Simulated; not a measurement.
# IrLa2In8, PBE: a self-consistent calculation at fixed positions

Program: an electronic-structure code (development build), plane waves with its own PAW datasets. The cell is strained, with displaced atoms. It was generated, and needn't be a real material.

## Input

Lengths are in Å, energies in eV and positions fractional. Keys for the starting density, mixing and convergence are left out.

```yaml
crystal:
  lattice:
    - [4.508565, -0.02713, 0.000702]
    - [-0.02713, 4.43676, 0.061744]
    - [0.001837, 0.161538, 12.14272]
  atoms:
    - { symbol: Ir, position: [0.032514, 0.948294, 0.491177] }
    - { symbol: La, position: [0.97181, 0.994921, 0.809411] }
    - { symbol: La, position: [0.023249, 0.965324, 0.200687] }
    - { symbol: In, position: [0.521398, 0.050633, 0.985472] }
    - { symbol: In, position: [1.9e-05, 0.495831, 0.995502] }
    - { symbol: In, position: [0.973437, 0.452351, 0.604554] }
    - { symbol: In, position: [0.498037, 0.031615, 0.647358] }
    - { symbol: In, position: [0.020648, 0.476462, 0.368414] }
    - { symbol: In, position: [0.476216, 0.938676, 0.398491] }
    - { symbol: In, position: [0.493982, 0.515093, 0.804685] }
    - { symbol: In, position: [0.484055, 0.497243, 0.217855] }
kpoints:
  mp_grid: { grid: [4, 4, 2], shift: [0.0, 0.0, 0.0] }
magnetization:
  spin_polarized: false
scf:
  occupations: { method: fermi_dirac }
  lower_state_search: "off"
hamiltonian:
  pseudopotentials: { kind: paw }
  xc: pbe
basis:
  ecutwfc: 420
```

## Result

- Free energy: -69218.8288 eV per cell, -6292.6208 eV per atom (its zero depends on the PAW datasets)
- Energy extrapolated to zero smearing: -69218.7717 eV per cell
- Valence electrons: 143
- k-points at the start of the run: 20
- Spin: not polarised

Electrons near each atom are the smooth valence density's integral over a sphere (radii in Å: Ir 1.40, La 1.40, In 1.40). The spheres may overlap, only waves up to 11 Å⁻¹ are summed, and the values aren't ionic charges.

| Atom | Electrons |
|---|---|
| Ir 1 | 16.34 |
| La 2 | 8.49 |
| La 3 | 8.41 |
| In 4 | 11.57 |
| In 5 | 11.55 |
| In 6 | 11.69 |
| In 7 | 11.66 |
| In 8 | 11.82 |
| In 9 | 11.89 |
| In 10 | 11.65 |
| In 11 | 11.65 |

Long-wave Fourier components of the smooth valence density, as its integral over the cell times exp(-iG·r), in electrons:

| h k l | d, Å | Re | Im |
|---|---|---|---|
| 0 0 1 | 12.139 | -13.8 | 0.87 |
| 0 0 2 | 6.070 | 7.04 | 8.11 |
| 1 0 0 | 4.508 | 6.73 | -3.79 |
| 0 1 0 | 4.435 | 5.29 | 0.76 |
| 1 0 1 | 4.227 | -19.5 | 0.17 |
| 1 0 -1 | 4.226 | -8.61 | 8.92 |
| 0 1 1 | 4.203 | -7.86 | -1.24 |
| 0 1 -1 | 4.130 | -17.6 | -8.99 |
| 0 0 3 | 4.046 | 5.11 | 2.52 |
| 0 1 2 | 3.628 | 9.83 | -0.03 |
| 1 0 2 | 3.620 | 22.2 | -1.08 |
| 1 0 -2 | 3.618 | 17.2 | 0.80 |
| 0 1 -2 | 3.535 | 21.5 | 0.39 |
| 1 -1 0 | 3.181 | -13.5 | -2.35 |

This state isn't known to be the ground state.
